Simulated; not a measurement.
# Si2S2Zr2, r2SCAN: a self-consistent calculation at fixed positions

Program: an electronic-structure code (development build), plane waves with its own PAW datasets. The cell matches entry 1538429 of the Crystallography Open Database, at 1.029 times its volume per atom.

## Input

Lengths are in Å, energies in eV and positions fractional. Keys for the starting density, mixing and convergence are left out.

```yaml
crystal:
  lattice:
    - [3.58392611, 0.0, 0.0]
    - [0.0, 3.58392611, 0.0]
    - [0.0, 0.0, 8.14712218]
  atoms:
    - { symbol: Si, position: [0.0, 0.0, 0.0] }
    - { symbol: Si, position: [0.5, 0.5, 0.0] }
    - { symbol: S, position: [0.0, 0.5, 0.622] }
    - { symbol: S, position: [0.5, 0.0, 0.378] }
    - { symbol: Zr, position: [0.0, 0.5, 0.271] }
    - { symbol: Zr, position: [0.5, 0.0, 0.729] }
kpoints:
  mp_grid: { grid: [5, 5, 3], shift: [0.5, 0.5, 0.5] }
magnetization:
  spin_polarized: false
scf:
  occupations: { method: gaussian, width: 0.0584 }
  lower_state_search: "off"
hamiltonian:
  pseudopotentials: { kind: paw }
  xc: r2scan
basis:
  ecutwfc: 500
```

## Result

- Free energy: -11487.9319 eV per cell, -1914.6553 eV per atom (its zero depends on the PAW datasets)
- Energy extrapolated to zero smearing: -11487.9318 eV per cell
- Valence electrons: 44
- k-points at the start of the run: 12
- Spin: not polarised

Electrons near each atom are the smooth valence density's integral over a sphere (radii in Å: Si 1.40, S 1.32, Zr 1.40). The spheres may overlap, only waves up to 11 Å⁻¹ are summed, and the values aren't ionic charges.

| Atom | Electrons |
|---|---|
| Si 1 | 3.56 |
| Si 2 | 3.56 |
| S 3 | 5.49 |
| S 4 | 5.49 |
| Zr 5 | 10.00 |
| Zr 6 | 10.00 |

Long-wave Fourier components of the smooth valence density, as its integral over the cell times exp(-iG·r), in electrons:

| h k l | d, Å | Re | Im |
|---|---|---|---|
| 0 0 1 | 8.147 | -3.74 | 0.00 |
| 0 0 2 | 4.074 | -10.8 | 0.00 |
| 0 1 1 | 3.280 | 0.00 | 8.63 |
| 0 1 -1 | 3.280 | 0.00 | -8.63 |
| 1 0 1 | 3.280 | 0.00 | -8.63 |
| 1 0 -1 | 3.280 | 0.00 | 8.63 |
| 0 0 3 | 2.716 | 8.16 | 0.00 |
| 0 1 2 | 2.691 | 0.00 | 1.74 |
| 0 1 -2 | 2.691 | 0.00 | -1.74 |
| 1 0 2 | 2.691 | 0.00 | -1.74 |
| 1 0 -2 | 2.691 | 0.00 | 1.74 |
| 1 1 0 | 2.534 | -12.0 | 0.00 |
| 1 -1 0 | 2.534 | -12.0 | 0.00 |
| 1 1 1 | 2.420 | 4.44 | 0.00 |

This state isn't known to be the ground state.
